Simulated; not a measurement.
# Pt4Dy2, HSE06: a self-consistent calculation at fixed positions

Program: an electronic-structure code (development build), plane waves with its own PAW datasets. The cell matches entry 2310275 of the Crystallography Open Database, at 1.004 times its volume per atom.

## Input

Lengths are in Å, energies in eV and positions fractional. Keys for the starting density, mixing and convergence are left out.

```yaml
crystal:
  lattice:
    - [0.0, 3.803004, 3.803004]
    - [3.803004, 0.0, 3.803004]
    - [3.803004, 3.803004, 0.0]
  atoms:
    - { symbol: Pt, position: [0.625, 0.625, 0.625], spin: 0.0 }
    - { symbol: Pt, position: [0.125, 0.625, 0.625], spin: 0.0 }
    - { symbol: Pt, position: [0.625, 0.625, 0.125], spin: 0.0 }
    - { symbol: Pt, position: [0.625, 0.125, 0.625], spin: 0.0 }
    - { symbol: Dy, position: [0.0, 0.0, 0.0], spin: 5.0 }
    - { symbol: Dy, position: [0.25, 0.25, 0.25], spin: 5.0 }
kpoints:
  mp_grid: { grid: [3, 3, 3], shift: [0, 0, 0] }
magnetization:
  spin_polarized: true
scf:
  occupations: { method: fermi_dirac, width: 0.0469 }
hamiltonian:
  pseudopotentials: { kind: paw }
  xc: hse06
basis:
  ecutwfc: 420
```

## Result

The hybrid ran on the mesh above. Its free energy and density were then corrected to a 4×4×4 mesh, by adding the change that a PBE run showed between the two meshes.

- Free energy: -71320.4075 eV per cell, -11886.7346 eV per atom (its zero depends on the PAW datasets)
- Valence electrons: 112
- Spin: collinear
- Total spin moment of the cell: about 11.0 μB

Electrons near each atom are the smooth valence density's integral over a sphere (radii in Å: Pt 1.40, Dy 1.40). The spheres may overlap, only waves up to 11 Å⁻¹ are summed, and the values aren't ionic charges. The spin moments are the program's own, from other spheres that don't overlap.

| Atom | Electrons | Spin moment, μB |
|---|---|---|
| Pt 1 | 17.21 | -0.01 |
| Pt 2 | 17.21 | -0.01 |
| Pt 3 | 17.21 | -0.01 |
| Pt 4 | 17.21 | -0.01 |
| Dy 5 | 17.69 | 5.13 |
| Dy 6 | 17.69 | 5.13 |

Long-wave Fourier components of the smooth valence density, as its integral over the cell times exp(-iG·r), in electrons:

| h k l | d, Å | Re | Im |
|---|---|---|---|
| 0 0 1 | 4.391 | -4.47 | 4.47 |
| 0 1 0 | 4.391 | -4.47 | 4.48 |
| 1 0 0 | 4.391 | -4.48 | 4.47 |
| 1 1 1 | 4.391 | -4.47 | -4.47 |
| 0 1 -1 | 2.689 | 22.7 | 0.00 |
| 1 0 -1 | 2.689 | 22.7 | 0.00 |
| 1 1 2 | 2.689 | 22.7 | 0.00 |
| 1 2 1 | 2.689 | 22.7 | 0.00 |
| 1 -1 0 | 2.689 | 22.7 | -0.01 |
| 2 1 1 | 2.689 | 22.7 | 0.00 |
| 1 1 -1 | 2.293 | 21.1 | -21.1 |
| 1 2 0 | 2.293 | 21.1 | 21.1 |
| 2 1 0 | 2.293 | 21.1 | 21.1 |
| 2 2 1 | 2.293 | 21.1 | -21.1 |

This state isn't known to be the ground state. A hybrid can settle in a wrong state on a partly filled d or f shell, so these values are doubtful.
